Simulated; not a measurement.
# Li12Co4, r2SCAN: a self-consistent calculation at fixed positions

Program: an electronic-structure code (development build), plane waves with its own PAW datasets. The cell is a known structure type with other elements put in, at an estimated volume. It was generated, and needn't be a real material.

## Input

Lengths are in Å, energies in eV and positions fractional. Keys for the starting density, mixing and convergence are left out.

```yaml
crystal:
  lattice:
    - [2.509534, 4.346638, 0.0]
    - [-2.509534, 4.346638, 0.0]
    - [0.0, 0.0, 8.245803]
  atoms:
    - { symbol: Li, position: [0.5, 0.5, 0.0] }
    - { symbol: Li, position: [0.5, 0.0, 0.5] }
    - { symbol: Li, position: [0.0, 0.5, 0.0] }
    - { symbol: Li, position: [0.5, 0.5, 0.5] }
    - { symbol: Li, position: [0.5, 0.0, 0.0] }
    - { symbol: Li, position: [0.0, 0.5, 0.5] }
    - { symbol: Li, position: [0.833, 0.833, 0.25] }
    - { symbol: Li, position: [0.167, 0.666, 0.75] }
    - { symbol: Li, position: [0.334, 0.833, 0.25] }
    - { symbol: Li, position: [0.167, 0.167, 0.75] }
    - { symbol: Li, position: [0.833, 0.334, 0.25] }
    - { symbol: Li, position: [0.666, 0.167, 0.75] }
    - { symbol: Co, position: [0.3333, 0.3334, 0.25] }
    - { symbol: Co, position: [0.6666, 0.6667, 0.75] }
    - { symbol: Co, position: [0.0, 0.0, 0.0] }
    - { symbol: Co, position: [0.0, 0.0, 0.5] }
kpoints:
  mp_grid: { grid: [4, 4, 3], shift: [0.0, 0.0, 0.5] }
magnetization:
  spin_polarized: false
scf:
  occupations: { method: fermi_dirac }
  lower_state_search: "off"
hamiltonian:
  pseudopotentials: { kind: paw }
  xc: r2scan
basis:
  ecutwfc: 500
```

## Result

- Free energy: -22978.7865 eV per cell, -1436.1742 eV per atom (its zero depends on the PAW datasets)
- Energy extrapolated to zero smearing: -22978.6543 eV per cell
- Valence electrons: 104
- k-points at the start of the run: 14
- Spin: not polarised

Electrons near each atom are the smooth valence density's integral over a sphere (radii in Å: Li 1.40, Co 1.39). The spheres may overlap, only waves up to 11 Å⁻¹ are summed, and the values aren't ionic charges.

| Atom | Electrons |
|---|---|
| Li 1 | 3.18 |
| Li 2 | 3.18 |
| Li 3 | 3.18 |
| Li 4 | 3.18 |
| Li 5 | 3.18 |
| Li 6 | 3.18 |
| Li 7 | 3.15 |
| Li 8 | 3.15 |
| Li 9 | 3.15 |
| Li 10 | 3.15 |
| Li 11 | 3.15 |
| Li 12 | 3.15 |
| Co 13 | 16.45 |
| Co 14 | 16.45 |
| Co 15 | 16.44 |
| Co 16 | 16.44 |

Long-wave Fourier components of the smooth valence density, as its integral over the cell times exp(-iG·r), in electrons:

| h k l | d, Å | Re | Im |
|---|---|---|---|
| 0 1 0 | 4.347 | 12.4 | 0.00 |
| 1 0 0 | 4.347 | 12.4 | 0.00 |
| 1 1 0 | 4.347 | 12.4 | 0.00 |
| 0 1 1 | 3.845 | -20.7 | 0.01 |
| 0 1 -1 | 3.845 | 20.7 | -0.01 |
| 1 0 1 | 3.845 | -20.7 | -0.01 |
| 1 0 -1 | 3.845 | 20.7 | 0.01 |
| 1 1 1 | 3.845 | 20.7 | 0.00 |
| 1 1 -1 | 3.845 | -20.7 | 0.00 |
| 0 1 2 | 2.991 | 32.2 | 0.00 |
| 0 1 -2 | 2.991 | 32.2 | 0.00 |
| 1 0 2 | 2.991 | 32.2 | 0.00 |
| 1 0 -2 | 2.991 | 32.2 | 0.00 |
| 1 1 2 | 2.991 | 32.2 | 0.00 |

This state isn't known to be the ground state.
